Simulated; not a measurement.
# Cl8Mn3Cs3, PBE: a self-consistent calculation at fixed positions

Program: an electronic-structure code (development build), plane waves with its own PAW datasets. The cell is a crystal's, with a point defect. It was generated, and needn't be a real material.

## Input

Lengths are in Å, energies in eV and positions fractional. Keys for the starting density, mixing and convergence are left out.

```yaml
crystal:
  lattice:
    - [3.691796, 6.260597, -0.050886]
    - [-3.412934, 6.099596, -0.222117]
    - [0.1222, -4.318114, 9.042606]
  atoms:
    - { symbol: Cl, position: [0.995456, 0.016714, 0.512094] }
    - { symbol: Cl, position: [0.483085, 0.030295, 0.512462] }
    - { symbol: Cl, position: [0.998153, 0.494469, 0.489321] }
    - { symbol: Cl, position: [0.224908, 0.212877, 0.156626] }
    - { symbol: Cl, position: [0.731781, 0.209889, 0.172426] }
    - { symbol: Cl, position: [0.212026, 0.728732, 0.166004] }
    - { symbol: Mn, position: [0.114832, 0.122303, 0.341503] }
    - { symbol: Mn, position: [0.99597, 0.98209, 0.986911] }
    - { symbol: Cs, position: [0.703345, 0.725516, 0.150816] }
    - { symbol: Cl, position: [0.807183, 0.794196, 0.836611] }
    - { symbol: Cl, position: [0.254362, 0.79545, 0.825557] }
    - { symbol: Cs, position: [0.482025, 0.517388, 0.498991] }
    - { symbol: Mn, position: [0.883981, 0.885503, 0.651896] }
    - { symbol: Cs, position: [0.292454, 0.261907, 0.834277] }
kpoints:
  mp_grid: { grid: [3, 3, 2], shift: [0.0, 0.5, 0.5] }
magnetization:
  spin_polarized: false
scf:
  occupations: { method: fermi_dirac }
  lower_state_search: "off"
hamiltonian:
  pseudopotentials: { kind: paw }
  xc: pbe
total_charge: -1
basis:
  ecutwfc: 420
```

## Result

- Free energy: -37350.1829 eV per cell, -2667.8702 eV per atom (its zero depends on the PAW datasets)
- Energy extrapolated to zero smearing: -37349.8128 eV per cell
- Valence electrons: 129
- k-points at the start of the run: 9
- Spin: not polarised

Electrons near each atom are the smooth valence density's integral over a sphere (radii in Å: Cl 1.28, Mn 1.40, Cs 1.40). The spheres may overlap, only waves up to 11 Å⁻¹ are summed, and the values aren't ionic charges.

| Atom | Electrons |
|---|---|
| Cl 1 | 6.24 |
| Cl 2 | 6.25 |
| Cl 3 | 6.31 |
| Cl 4 | 6.22 |
| Cl 5 | 6.22 |
| Cl 6 | 6.24 |
| Mn 7 | 14.25 |
| Mn 8 | 14.45 |
| Cs 9 | 6.70 |
| Cl 10 | 6.36 |
| Cl 11 | 6.26 |
| Cs 12 | 6.71 |
| Mn 13 | 14.19 |
| Cs 14 | 6.71 |

Long-wave Fourier components of the smooth valence density, as its integral over the cell times exp(-iG·r), in electrons:

| h k l | d, Å | Re | Im |
|---|---|---|---|
| 0 0 1 | 8.937 | -4.32 | -3.73 |
| 1 0 0 | 6.141 | 33.2 | -6.98 |
| 1 1 -1 | 6.074 | 33.2 | 5.75 |
| 0 1 0 | 5.802 | 36.2 | 5.35 |
| 1 0 -1 | 5.641 | 11.0 | -2.42 |
| 0 1 -1 | 5.636 | 23.4 | 1.59 |
| 1 1 0 | 5.510 | 11.1 | 4.63 |
| 1 1 -2 | 4.647 | -7.76 | 3.00 |
| 1 0 1 | 4.630 | -6.66 | -0.78 |
| 0 0 2 | 4.468 | 6.55 | -4.40 |
| 0 1 1 | 4.345 | -14.1 | 8.71 |
| 0 1 -2 | 4.142 | -8.02 | -1.27 |
| 1 0 -2 | 4.036 | -13.1 | 0.22 |
| 1 1 1 | 3.959 | -14.4 | 0.52 |

This state isn't known to be the ground state.
